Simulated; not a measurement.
# Mg2H4, ωPBEh: a self-consistent calculation at fixed positions

Program: an electronic-structure code (development build), plane waves with its own PAW datasets. The cell is strained, with displaced atoms. It was generated, and needn't be a real material.

## Input

Lengths are in Å, energies in eV and positions fractional. Keys for the starting density, mixing and convergence are left out.

```yaml
crystal:
  lattice:
    - [4.521701, -0.069297, -0.029943]
    - [-0.069297, 4.449457, 0.006192]
    - [-0.019826, 0.0041, 3.015023]
  atoms:
    - { symbol: Mg, position: [0.98084, 0.972905, 0.991531] }
    - { symbol: Mg, position: [0.48841, 0.488713, 0.500452] }
    - { symbol: H, position: [0.323702, 0.27044, 0.011787] }
    - { symbol: H, position: [0.274638, 0.840501, 0.504404] }
    - { symbol: H, position: [0.697222, 0.672673, 0.959449] }
    - { symbol: H, position: [0.764324, 0.193401, 0.505806] }
kpoints:
  mp_grid: { grid: [3, 3, 4], shift: [0, 0, 0] }
magnetization:
  spin_polarized: false
scf:
  occupations: { method: fermi_dirac }
hamiltonian:
  pseudopotentials: { kind: paw }
  xc: wpbeh
total_charge: 1
basis:
  ecutwfc: 420
```

## Result

The hybrid ran on the mesh above. Its free energy and density were then corrected to a 4×4×6 mesh, by adding the change that a PBE run showed between the two meshes.

- Free energy: -3915.1389 eV per cell, -652.5231 eV per atom (its zero depends on the PAW datasets)
- Valence electrons: 23
- k-points at the start of the run: 19
- Spin: not polarised

Electrons near each atom are the smooth valence density's integral over a sphere (radii in Å: Mg 1.40, H 0.66). The spheres may overlap, only waves up to 11 Å⁻¹ are summed, and the values aren't ionic charges.

| Atom | Electrons |
|---|---|
| Mg 1 | 8.82 |
| Mg 2 | 9.01 |
| H 3 | 0.61 |
| H 4 | 0.59 |
| H 5 | 0.65 |
| H 6 | 0.61 |

Long-wave Fourier components of the smooth valence density, as its integral over the cell times exp(-iG·r), in electrons:

| h k l | d, Å | Re | Im |
|---|---|---|---|
| 1 0 0 | 4.520 | -0.82 | 0.49 |
| 0 1 0 | 4.448 | 0.15 | 0.62 |
| 1 -1 0 | 3.220 | 14.6 | -0.68 |
| 1 1 0 | 3.122 | 14.1 | 2.64 |
| 0 0 1 | 3.015 | 0.00 | 0.60 |
| 1 0 -1 | 2.523 | 12.8 | 0.98 |
| 0 1 1 | 2.498 | 11.7 | 1.85 |
| 1 0 1 | 2.493 | 12.2 | 1.57 |
| 0 1 -1 | 2.493 | 12.3 | 1.31 |
| 2 0 0 | 2.260 | 10.4 | 2.70 |
| 0 2 0 | 2.224 | 10.5 | 2.74 |
| 1 -1 -1 | 2.213 | 1.95 | -1.01 |
| 1 -1 1 | 2.189 | 1.94 | -0.16 |
| 1 1 -1 | 2.177 | -1.93 | 0.66 |

This state isn't known to be the ground state.
